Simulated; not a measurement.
# YNb6Sn6, a composed functional: a self-consistent calculation at fixed positions

Program: an electronic-structure code (development build), plane waves with its own PAW datasets. The cell is disordered. It was generated, and needn't be a real material.

## Input

Lengths are in Å, energies in eV and positions fractional. Keys for the starting density, mixing and convergence are left out.

```yaml
crystal:
  lattice:
    - [6.844074, 0.569308, 1.742583]
    - [-0.495307, 5.440797, -0.076653]
    - [-0.25437, 0.483982, 7.857668]
  atoms:
    - { symbol: "Y", position: [0.898147, 0.607304, 0.452989] }
    - { symbol: Nb, position: [0.602, 0.957532, 0.337864] }
    - { symbol: Nb, position: [0.905627, 0.142772, 0.794766] }
    - { symbol: Nb, position: [0.331462, 0.533171, 0.452709] }
    - { symbol: Nb, position: [0.001783, 0.639673, 0.879013] }
    - { symbol: Nb, position: [0.566826, 0.248413, 0.650698] }
    - { symbol: Nb, position: [0.022491, 0.123169, 0.264271] }
    - { symbol: Sn, position: [0.224553, 0.61665, 0.132694] }
    - { symbol: Sn, position: [0.408032, 0.770683, 0.741584] }
    - { symbol: Sn, position: [0.238714, 0.240545, 0.924452] }
    - { symbol: Sn, position: [0.225355, 0.031018, 0.531516] }
    - { symbol: Sn, position: [0.69861, 0.357632, 0.096755] }
    - { symbol: Sn, position: [0.583798, 0.799331, 0.006903] }
kpoints:
  mp_grid: { grid: [3, 4, 3], shift: [0.0, 0.5, 0.0] }
magnetization:
  spin_polarized: false
scf:
  occupations: { method: fermi_dirac }
  lower_state_search: "off"
hamiltonian:
  pseudopotentials: { kind: paw }
  xc: { exchange: r2scan, correlation: pbe }
basis:
  ecutwfc: 500
```

## Result

- Free energy: -67459.1875 eV per cell, -5189.1683 eV per atom (its zero depends on the PAW datasets)
- Energy extrapolated to zero smearing: -67459.0068 eV per cell
- Valence electrons: 173
- k-points at the start of the run: 18
- Spin: not polarised

Electrons near each atom are the smooth valence density's integral over a sphere (radii in Å: Y 1.40, Nb 1.40, Sn 1.40). The spheres may overlap, only waves up to 11 Å⁻¹ are summed, and the values aren't ionic charges.

| Atom | Electrons |
|---|---|
| Y 1 | 8.89 |
| Nb 2 | 11.26 |
| Nb 3 | 11.28 |
| Nb 4 | 11.26 |
| Nb 5 | 11.27 |
| Nb 6 | 11.28 |
| Nb 7 | 11.15 |
| Sn 8 | 12.53 |
| Sn 9 | 12.55 |
| Sn 10 | 12.53 |
| Sn 11 | 12.58 |
| Sn 12 | 12.42 |
| Sn 13 | 12.51 |

Long-wave Fourier components of the smooth valence density, as its integral over the cell times exp(-iG·r), in electrons:

| h k l | d, Å | Re | Im |
|---|---|---|---|
| 0 0 1 | 7.674 | 7.16 | 4.72 |
| 1 0 0 | 6.911 | -5.82 | -14.0 |
| 1 0 1 | 5.810 | 11.1 | 4.67 |
| 0 1 0 | 5.456 | 1.96 | -0.43 |
| 1 0 -1 | 4.652 | -0.56 | 11.2 |
| 0 1 1 | 4.564 | -8.14 | 6.49 |
| 0 1 -1 | 4.338 | -13.9 | -2.87 |
| 1 -1 0 | 4.330 | -10.9 | 14.5 |
| 1 1 0 | 4.236 | 3.91 | -6.78 |
| 1 1 1 | 4.021 | 1.07 | -3.30 |
| 1 -1 1 | 3.935 | 6.56 | 10.9 |
| 0 0 2 | 3.837 | 8.09 | 6.08 |
| 1 0 2 | 3.720 | -5.38 | 9.09 |
| 1 -1 -1 | 3.627 | -9.90 | 12.9 |

This state isn't known to be the ground state.
